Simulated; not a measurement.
# Rb3Cl6Sc, PBEsol: a self-consistent calculation at fixed positions

Program: an electronic-structure code (development build), plane waves with its own PAW datasets. The cell matches entry 7700433 of the Crystallography Open Database, at 1.016 times its volume per atom.

## Input

Lengths are in Å, energies in eV and positions fractional. Keys for the starting density, mixing and convergence are left out.

```yaml
crystal:
  lattice:
    - [0.0, 5.371968, 5.371968]
    - [5.371968, 0.0, 5.371968]
    - [5.371968, 5.371968, 0.0]
  atoms:
    - { symbol: Rb, position: [0.25, 0.25, 0.25], spin: 0.1 }
    - { symbol: Rb, position: [0.75, 0.75, 0.75], spin: 0.1 }
    - { symbol: Rb, position: [0.5, 0.5, 0.5], spin: 0.1 }
    - { symbol: Cl, position: [0.2299, 0.7701, 0.7701], spin: 0.1 }
    - { symbol: Cl, position: [0.7701, 0.2299, 0.7701], spin: 0.1 }
    - { symbol: Cl, position: [0.7701, 0.2299, 0.2299], spin: 0.1 }
    - { symbol: Cl, position: [0.2299, 0.7701, 0.2299], spin: 0.1 }
    - { symbol: Cl, position: [0.7701, 0.7701, 0.2299], spin: 0.1 }
    - { symbol: Cl, position: [0.2299, 0.2299, 0.7701], spin: 0.1 }
    - { symbol: Sc, position: [0.0, 0.0, 0.0], spin: 0.1 }
kpoints:
  mp_grid: { grid: [3, 3, 3], shift: [0.0, 0.0, 0.0] }
magnetization:
  spin_polarized: true
scf:
  occupations: { method: fermi_dirac, width: 0.084 }
hamiltonian:
  pseudopotentials: { kind: paw }
  xc: pbesol
basis:
  ecutwfc: 420
total_charge: 1.0
```

## Result

- Free energy: -18148.9863 eV per cell, -1814.8986 eV per atom (its zero depends on the PAW datasets)
- Energy extrapolated to zero smearing: -18148.8812 eV per cell
- Valence electrons: 79
- k-points at the start of the run: 4
- Spin: collinear, with every site's spin moment under 0.01 μB

Electrons near each atom are the smooth valence density's integral over a sphere (radii in Å: Rb 1.40, Cl 1.28, Sc 1.40). The spheres may overlap, only waves up to 11 Å⁻¹ are summed, and the values aren't ionic charges.

| Atom | Electrons |
|---|---|
| Rb 1 | 7.41 |
| Rb 2 | 7.41 |
| Rb 3 | 7.55 |
| Cl 4 | 6.16 |
| Cl 5 | 6.16 |
| Cl 6 | 6.16 |
| Cl 7 | 6.16 |
| Cl 8 | 6.16 |
| Cl 9 | 6.16 |
| Sc 10 | 9.62 |

Long-wave Fourier components of the smooth valence density, as its integral over the cell times exp(-iG·r), in electrons:

| h k l | d, Å | Re | Im |
|---|---|---|---|
| 0 0 1 | 6.203 | 6.53 | 0.00 |
| 0 1 0 | 6.203 | 6.53 | 0.00 |
| 1 0 0 | 6.203 | 6.53 | 0.00 |
| 1 1 1 | 6.203 | 6.53 | 0.00 |
| 0 1 1 | 5.372 | 13.9 | 0.00 |
| 1 0 1 | 5.372 | 13.9 | 0.00 |
| 1 1 0 | 5.372 | 13.9 | 0.00 |
| 0 1 -1 | 3.799 | 14.8 | 0.00 |
| 1 0 -1 | 3.799 | 14.8 | 0.00 |
| 1 1 2 | 3.799 | 14.8 | 0.00 |
| 1 -1 0 | 3.799 | 14.8 | 0.00 |
| 1 2 1 | 3.799 | 14.8 | 0.00 |
| 2 1 1 | 3.799 | 14.8 | 0.00 |
| 0 1 2 | 3.239 | 1.07 | 0.00 |

This state isn't known to be the ground state.
